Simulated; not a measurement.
# O4N4Nb4Ta2V4, PBE: a self-consistent calculation at fixed positions

Program: an electronic-structure code (development build), plane waves with its own PAW datasets. The cell is a stack of two films. It was generated, and needn't be a real material.

## Input

Lengths are in Å, energies in eV and positions fractional. Keys for the starting density, mixing and convergence are left out.

```yaml
crystal:
  lattice:
    - [5.039355, 0.007991, 0.010031]
    - [0.474662, 7.134445, -0.005578]
    - [0.013416, -0.006085, 6.702527]
  atoms:
    - { symbol: O, position: [0.715886, 0.80134, 0.09457] }
    - { symbol: O, position: [0.571566, 0.154746, 0.250618] }
    - { symbol: O, position: [0.540855, 0.822294, 0.433796] }
    - { symbol: O, position: [0.679347, 0.475699, 0.286734] }
    - { symbol: "N", position: [0.06541, 0.954289, 0.388252] }
    - { symbol: "N", position: [0.166741, 0.426479, 0.423966] }
    - { symbol: "N", position: [0.219787, 0.67522, 0.149957] }
    - { symbol: "N", position: [0.094695, 0.200073, 0.122892] }
    - { symbol: Nb, position: [0.901326, 0.226912, 0.405979] }
    - { symbol: Nb, position: [0.346731, 0.951842, 0.187454] }
    - { symbol: Nb, position: [0.372551, 0.404864, 0.122713] }
    - { symbol: Nb, position: [0.911035, 0.670299, 0.351396] }
    - { symbol: Ta, position: [0.738037, 0.445676, 0.853055] }
    - { symbol: Ta, position: [0.232131, 0.70036, 0.8645] }
    - { symbol: V, position: [0.989334, 0.08006, 0.857507] }
    - { symbol: V, position: [0.748572, 0.821507, 0.676901] }
    - { symbol: V, position: [0.257202, 0.326833, 0.662244] }
    - { symbol: V, position: [0.503046, 0.080912, 0.869074] }
kpoints:
  mp_grid: { grid: [4, 3, 3], shift: [0.5, 0.0, 0.0] }
magnetization:
  spin_polarized: false
scf:
  occupations: { method: fermi_dirac }
  lower_state_search: "off"
hamiltonian:
  pseudopotentials: { kind: paw }
  xc: pbe
basis:
  ecutwfc: 420
```

## Result

- Free energy: -53528.3437 eV per cell, -2973.7969 eV per atom (its zero depends on the PAW datasets)
- Energy extrapolated to zero smearing: -53528.1002 eV per cell
- Valence electrons: 174
- k-points at the start of the run: 18
- Spin: not polarised

Electrons near each atom are the smooth valence density's integral over a sphere (radii in Å: O 0.95, N 1.02, Nb 1.40, Ta 1.40, V 1.40). The spheres may overlap, only waves up to 11 Å⁻¹ are summed, and the values aren't ionic charges.

| Atom | Electrons |
|---|---|
| O 1 | 5.56 |
| O 2 | 5.79 |
| O 3 | 5.68 |
| O 4 | 5.81 |
| N 5 | 4.91 |
| N 6 | 5.09 |
| N 7 | 5.20 |
| N 8 | 4.96 |
| Nb 9 | 11.67 |
| Nb 10 | 12.08 |
| Nb 11 | 11.90 |
| Nb 12 | 11.76 |
| Ta 13 | 11.08 |
| Ta 14 | 11.39 |
| V 15 | 12.41 |
| V 16 | 12.43 |
| V 17 | 12.67 |
| V 18 | 12.44 |

Long-wave Fourier components of the smooth valence density, as its integral over the cell times exp(-iG·r), in electrons:

| h k l | d, Å | Re | Im |
|---|---|---|---|
| 0 1 0 | 7.134 | 5.43 | -4.68 |
| 0 0 1 | 6.702 | 11.0 | -6.38 |
| 1 0 0 | 5.028 | 0.63 | -1.84 |
| 0 1 -1 | 4.889 | 2.02 | -6.32 |
| 0 1 1 | 4.880 | 8.31 | 2.74 |
| 1 1 0 | 4.248 | -12.0 | 1.78 |
| 1 0 1 | 4.030 | -17.9 | -8.97 |
| 1 0 -1 | 4.014 | -10.9 | -13.2 |
| 1 -1 0 | 3.984 | 7.71 | 3.48 |
| 1 1 1 | 3.592 | 6.83 | -1.13 |
| 1 1 -1 | 3.584 | 19.9 | 4.44 |
| 0 2 0 | 3.567 | -7.69 | 6.00 |
| 1 -1 1 | 3.431 | -16.3 | -0.10 |
| 1 -1 -1 | 3.418 | 2.46 | -18.5 |

This state isn't known to be the ground state.
